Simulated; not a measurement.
# Ge2Tb, a composed functional: a self-consistent calculation at fixed positions

Program: an electronic-structure code (development build), plane waves with its own PAW datasets. The cell is a known structure type with other elements put in, at an estimated volume. It was generated, and needn't be a real material.

## Input

Lengths are in Å, energies in eV and positions fractional. Keys for the starting density, mixing and convergence are left out.

```yaml
crystal:
  lattice:
    - [2.126141, 3.682584, 0.0]
    - [-2.126141, 3.682584, 0.0]
    - [0.0, 0.0, 4.117595]
  atoms:
    - { symbol: Ge, position: [0.3333, 0.3334, 0.5] }
    - { symbol: Ge, position: [0.6666, 0.6667, 0.5] }
    - { symbol: Tb, position: [0.0, 0.0, 0.0] }
kpoints:
  mp_grid: { grid: [5, 5, 5], shift: [0.0, 0.0, 0.5] }
magnetization:
  spin_polarized: false
scf:
  occupations: { method: fermi_dirac }
  lower_state_search: "off"
hamiltonian:
  pseudopotentials: { kind: paw }
  xc:
    exchange: { pbe: { weight: 1.0, kappa: 0.685, mu: 0.1281 } }
    correlation: lyp
basis:
  ecutwfc: 420
```

## Result

- Free energy: -18315.7677 eV per cell, -6105.2559 eV per atom (its zero depends on the PAW datasets)
- Energy extrapolated to zero smearing: -18315.3606 eV per cell
- Valence electrons: 47
- k-points at the start of the run: 27
- Spin: not polarised

Electrons near each atom are the smooth valence density's integral over a sphere (radii in Å: Ge 1.40, Tb 1.40). The spheres may overlap, only waves up to 11 Å⁻¹ are summed, and the values aren't ionic charges.

| Atom | Electrons |
|---|---|
| Ge 1 | 13.19 |
| Ge 2 | 13.19 |
| Tb 3 | 16.90 |

Long-wave Fourier components of the smooth valence density, as its integral over the cell times exp(-iG·r), in electrons:

| h k l | d, Å | Re | Im |
|---|---|---|---|
| 0 0 1 | 4.118 | -8.28 | 0.00 |
| 0 1 0 | 3.683 | 2.56 | 0.00 |
| 1 0 0 | 3.683 | 2.56 | 0.00 |
| 1 1 0 | 3.683 | 2.57 | 0.00 |
| 0 1 1 | 2.745 | 20.0 | 0.00 |
| 0 1 -1 | 2.745 | 20.0 | 0.00 |
| 1 0 1 | 2.745 | 20.0 | 0.00 |
| 1 0 -1 | 2.745 | 20.0 | 0.00 |
| 1 1 1 | 2.745 | 20.0 | 0.00 |
| 1 1 -1 | 2.745 | 20.0 | 0.00 |
| 1 -1 0 | 2.126 | 23.7 | 0.01 |
| 1 2 0 | 2.126 | 23.7 | 0.00 |
| 2 1 0 | 2.126 | 23.7 | 0.00 |
| 0 0 2 | 2.059 | 22.8 | 0.00 |

This state isn't known to be the ground state.
